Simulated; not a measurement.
# Ti2Br2Yb2, r2SCAN: a self-consistent calculation at fixed positions

Program: an electronic-structure code (development build), plane waves with its own PAW datasets. The cell is a known structure type with other elements put in, at an estimated volume. It was generated, and needn't be a real material.

## Input

Lengths are in Å, energies in eV and positions fractional. Keys for the starting density, mixing and convergence are left out.

```yaml
crystal:
  lattice:
    - [4.28225, 0.0, 0.0]
    - [0.0, 4.28225, 0.0]
    - [0.0, 0.0, 8.05361446]
  atoms:
    - { symbol: Ti, position: [0.75, 0.25, 0.0] }
    - { symbol: Ti, position: [0.25, 0.75, 0.0] }
    - { symbol: Br, position: [0.25, 0.25, 0.2491] }
    - { symbol: Br, position: [0.75, 0.75, 0.7509] }
    - { symbol: Yb, position: [0.25, 0.25, 0.6569] }
    - { symbol: Yb, position: [0.75, 0.75, 0.3431] }
kpoints:
  mp_grid: { grid: [4, 4, 3], shift: [0.0, 0.0, 0.0] }
magnetization:
  spin_polarized: false
scf:
  occupations: { method: fermi_dirac }
  lower_state_search: standard
hamiltonian:
  pseudopotentials: { kind: paw }
  xc: r2scan
basis:
  ecutwfc: 500
```

## Result

- Free energy: -38207.6808 eV per cell, -6367.9468 eV per atom (its zero depends on the PAW datasets)
- Energy extrapolated to zero smearing: -38207.5205 eV per cell
- Valence electrons: 86
- k-points at the start of the run: 12
- Spin: not polarised

Electrons near each atom are the smooth valence density's integral over a sphere (radii in Å: Ti 1.40, Br 1.40, Yb 1.40). The spheres may overlap, only waves up to 11 Å⁻¹ are summed, and the values aren't ionic charges.

| Atom | Electrons |
|---|---|
| Ti 1 | 10.66 |
| Ti 2 | 10.66 |
| Br 3 | 6.16 |
| Br 4 | 6.16 |
| Yb 5 | 22.02 |
| Yb 6 | 22.02 |

Long-wave Fourier components of the smooth valence density, as its integral over the cell times exp(-iG·r), in electrons:

| h k l | d, Å | Re | Im |
|---|---|---|---|
| 0 0 1 | 8.054 | -2.59 | 0.00 |
| 0 0 2 | 4.027 | -5.21 | 0.00 |
| 0 1 1 | 3.781 | 23.1 | 0.00 |
| 0 1 -1 | 3.781 | -23.1 | 0.00 |
| 1 0 1 | 3.781 | 23.1 | 0.00 |
| 1 0 -1 | 3.781 | -23.1 | 0.00 |
| 1 1 0 | 3.028 | -24.4 | 0.00 |
| 1 -1 0 | 3.028 | 24.4 | 0.00 |
| 0 1 2 | 2.933 | -29.7 | 0.00 |
| 0 1 -2 | 2.933 | 29.7 | 0.00 |
| 1 0 2 | 2.933 | -29.7 | 0.00 |
| 1 0 -2 | 2.933 | 29.7 | 0.00 |
| 1 1 1 | 2.834 | 31.2 | 0.00 |
| 1 1 -1 | 2.834 | 31.2 | 0.00 |

This state isn't known to be the ground state.
